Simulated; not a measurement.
# F6FeNb, BLYP: a self-consistent calculation at fixed positions

Program: an electronic-structure code (development build), plane waves with its own PAW datasets. The cell is strained, with displaced atoms. It was generated, and needn't be a real material.

## Input

Lengths are in Å, energies in eV and positions fractional. Keys for the starting density, mixing and convergence are left out.

```yaml
crystal:
  lattice:
    - [5.339769, -0.035484, 0.112484]
    - [-2.700615, 4.874997, 0.087462]
    - [-2.582782, 1.78043, 4.844158]
  atoms:
    - { symbol: F, position: [0.33814, 0.236264, 0.285834] }
    - { symbol: F, position: [0.745367, 0.824281, 0.253068] }
    - { symbol: F, position: [0.160924, 0.651897, 0.231986] }
    - { symbol: F, position: [0.682595, 0.777203, 0.748101] }
    - { symbol: F, position: [0.227994, 0.162757, 0.724974] }
    - { symbol: F, position: [0.820147, 0.330619, 0.747107] }
    - { symbol: Fe, position: [9.5e-05, 0.006094, 0.014554] }
    - { symbol: Nb, position: [0.48771, 0.498435, 0.505018] }
kpoints:
  mp_grid: { grid: [4, 4, 4], shift: [0.0, 0.5, 0.0] }
magnetization:
  spin_polarized: false
scf:
  occupations: { method: fermi_dirac }
  lower_state_search: "off"
hamiltonian:
  pseudopotentials: { kind: paw }
  xc: blyp
basis:
  ecutwfc: 420
```

## Result

- Free energy: -13921.5791 eV per cell, -1740.1974 eV per atom (its zero depends on the PAW datasets)
- Energy extrapolated to zero smearing: -13921.4702 eV per cell
- Valence electrons: 71
- k-points at the start of the run: 32
- Spin: not polarised

Electrons near each atom are the smooth valence density's integral over a sphere (radii in Å: F 0.96, Fe 1.40, Nb 1.40). The spheres may overlap, only waves up to 11 Å⁻¹ are summed, and the values aren't ionic charges.

| Atom | Electrons |
|---|---|
| F 1 | 6.69 |
| F 2 | 6.75 |
| F 3 | 6.71 |
| F 4 | 6.66 |
| F 5 | 6.75 |
| F 6 | 6.71 |
| Fe 7 | 15.53 |
| Nb 8 | 11.53 |

Long-wave Fourier components of the smooth valence density, as its integral over the cell times exp(-iG·r), in electrons:

| h k l | d, Å | Re | Im |
|---|---|---|---|
| 0 0 1 | 4.843 | 2.14 | -0.81 |
| 0 1 0 | 4.521 | 5.33 | -0.77 |
| 1 0 0 | 4.511 | 5.14 | 0.15 |
| 1 -1 -1 | 4.466 | 2.45 | 1.61 |
| 0 1 1 | 4.150 | 29.3 | 2.35 |
| 1 -1 0 | 3.963 | 29.8 | 1.24 |
| 1 0 -1 | 3.804 | 30.7 | 2.24 |
| 1 0 1 | 2.956 | 10.3 | 1.25 |
| 1 -1 -2 | 2.864 | 9.18 | 0.86 |
| 0 1 -1 | 2.828 | 8.54 | 1.89 |
| 1 -2 -1 | 2.784 | 5.44 | 1.89 |
| 1 1 0 | 2.748 | 3.40 | 0.64 |
| 2 -1 -1 | 2.668 | 3.43 | 2.00 |
| 0 1 2 | 2.561 | 5.40 | -2.30 |

This state isn't known to be the ground state.
